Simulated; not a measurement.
# PbTa3Zr, a composed functional: a self-consistent calculation at fixed positions

Program: an electronic-structure code (development build), plane waves with its own PAW datasets. The cell is disordered. It was generated, and needn't be a real material.

## Input

Lengths are in Å, energies in eV and positions fractional. Keys for the starting density, mixing and convergence are left out.

```yaml
crystal:
  lattice:
    - [4.31594, -0.009756, -0.584972]
    - [-0.580714, 5.428066, -0.256679]
    - [0.57661, -0.429749, 4.40965]
  atoms:
    - { symbol: Pb, position: [0.084388, 0.934809, 0.525373] }
    - { symbol: Ta, position: [0.877778, 0.723291, 0.98314] }
    - { symbol: Ta, position: [0.118479, 0.24322, 0.121259] }
    - { symbol: Ta, position: [0.509513, 0.619908, 0.461146] }
    - { symbol: Zr, position: [0.616536, 0.196314, 0.71692] }
kpoints:
  mp_grid: { grid: [4, 4, 4], shift: [0.0, 0.5, 0.0] }
magnetization:
  spin_polarized: false
scf:
  occupations: { method: fermi_dirac, width: 0.0614 }
  lower_state_search: "off"
hamiltonian:
  pseudopotentials: { kind: paw }
  xc: { exchange: r2scan, correlation: pbesol }
basis:
  ecutwfc: 500
```

## Result

- Free energy: -46000.0455 eV per cell, -9200.0091 eV per atom (its zero depends on the PAW datasets)
- Energy extrapolated to zero smearing: -46000.0183 eV per cell
- Valence electrons: 65
- k-points at the start of the run: 32
- Spin: not polarised

Electrons near each atom are the smooth valence density's integral over a sphere (radii in Å: Pb 1.40, Ta 1.40, Zr 1.40). The spheres may overlap, only waves up to 11 Å⁻¹ are summed, and the values aren't ionic charges.

| Atom | Electrons |
|---|---|
| Pb 1 | 12.87 |
| Ta 2 | 11.35 |
| Ta 3 | 11.31 |
| Ta 4 | 11.35 |
| Zr 5 | 10.33 |

Long-wave Fourier components of the smooth valence density, as its integral over the cell times exp(-iG·r), in electrons:

| h k l | d, Å | Re | Im |
|---|---|---|---|
| 0 1 0 | 5.370 | 4.57 | 2.53 |
| 0 0 1 | 4.413 | -4.82 | 2.20 |
| 1 0 0 | 4.332 | 6.67 | 1.28 |
| 0 1 -1 | 3.706 | -5.20 | -10.2 |
| 1 -1 0 | 3.556 | 15.2 | -6.47 |
| 1 1 0 | 3.213 | 5.00 | -1.56 |
| 0 1 1 | 3.174 | -2.69 | -0.69 |
| 1 0 -1 | 3.124 | 16.6 | 8.80 |
| 1 0 1 | 3.060 | 2.40 | -0.68 |
| 1 -1 1 | 2.894 | 7.04 | -7.51 |
| 1 1 -1 | 2.744 | -9.28 | 0.02 |
| 0 2 0 | 2.685 | -10.1 | -6.36 |
| 1 -1 -1 | 2.658 | -8.35 | 7.75 |
| 1 1 1 | 2.472 | -23.6 | 7.16 |

This state isn't known to be the ground state.
